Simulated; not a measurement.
# La6S8, PBE: a self-consistent calculation at fixed positions

Program: an electronic-structure code (development build), plane waves with its own PAW datasets. The cell is a slab in vacuum. It was generated, and needn't be a real material.

## Input

Lengths are in Å, energies in eV and positions fractional. Keys for the starting density, mixing and convergence are left out.

```yaml
crystal:
  lattice:
    - [7.148274, 0.0, 0.0]
    - [-2.359478, -7.363104, 0.0]
    - [0.0, 0.0, 19.71851537]
  atoms:
    - { symbol: La, position: [0.553893, 0.164036, 0.39638546] }
    - { symbol: La, position: [0.050628, 0.131315, 0.47887996] }
    - { symbol: La, position: [0.421563, 0.252083, 0.6308472] }
    - { symbol: La, position: [0.425496, 0.749863, 0.55510625] }
    - { symbol: La, position: [0.359103, 0.589189, 0.35821888] }
    - { symbol: La, position: [0.868211, 0.579583, 0.51457869] }
    - { symbol: S, position: [0.67209, 0.636665, 0.64178112] }
    - { symbol: S, position: [0.107979, 0.415476, 0.59347869] }
    - { symbol: S, position: [0.91884, 0.403494, 0.39665782] }
    - { symbol: S, position: [0.72404, 0.843161, 0.43209291] }
    - { symbol: S, position: [0.111192, 0.918568, 0.58626357] }
    - { symbol: S, position: [0.42846, 0.402545, 0.48494072] }
    - { symbol: S, position: [0.211679, 0.832186, 0.44003406] }
    - { symbol: S, position: [0.672964, 0.157016, 0.5473662] }
kpoints:
  mp_grid: { grid: [3, 3, 1], shift: [0.5, 0.0, 0.0] }
magnetization:
  spin_polarized: false
scf:
  occupations: { method: fermi_dirac }
hamiltonian:
  pseudopotentials: { kind: paw }
  xc: pbe
basis:
  ecutwfc: 420
efield:
  axis: 3
  dipole_correction: true
```

## Result

- Free energy: -44740.6871 eV per cell, -3195.7634 eV per atom (its zero depends on the PAW datasets)
- Energy extrapolated to zero smearing: -44740.5643 eV per cell
- Valence electrons: 114
- k-points at the start of the run: 5
- Spin: not polarised

Electrons near each atom are the smooth valence density's integral over a sphere (radii in Å: La 1.40, S 1.32). The spheres may overlap, only waves up to 11 Å⁻¹ are summed, and the values aren't ionic charges.

| Atom | Electrons |
|---|---|
| La 1 | 8.19 |
| La 2 | 8.20 |
| La 3 | 8.17 |
| La 4 | 8.18 |
| La 5 | 8.14 |
| La 6 | 8.18 |
| S 7 | 5.28 |
| S 8 | 5.30 |
| S 9 | 5.39 |
| S 10 | 5.31 |
| S 11 | 5.33 |
| S 12 | 5.39 |
| S 13 | 5.36 |
| S 14 | 5.34 |

Long-wave Fourier components of the smooth valence density, as its integral over the cell times exp(-iG·r), in electrons:

| h k l | d, Å | Re | Im |
|---|---|---|---|
| 0 0 1 | 19.718 | -94.6 | 0.21 |
| 0 0 2 | 9.859 | 49.8 | -0.56 |
| 0 1 0 | 7.363 | -8.59 | -2.52 |
| 0 1 1 | 6.898 | 5.45 | 1.83 |
| 0 1 -1 | 6.898 | 4.23 | 1.68 |
| 1 0 0 | 6.807 | -11.0 | -4.96 |
| 0 0 3 | 6.573 | -7.05 | 0.61 |
| 1 0 1 | 6.435 | 5.81 | 2.97 |
| 1 0 -1 | 6.435 | 5.81 | 3.28 |
| 1 -1 0 | 5.992 | 0.28 | -1.90 |
| 0 1 2 | 5.899 | 3.02 | 1.31 |
| 0 1 -2 | 5.899 | 2.44 | -0.84 |
| 1 -1 1 | 5.734 | 8.14 | 9.78 |
| 1 -1 -1 | 5.734 | -6.80 | -6.16 |

This state isn't known to be the ground state.
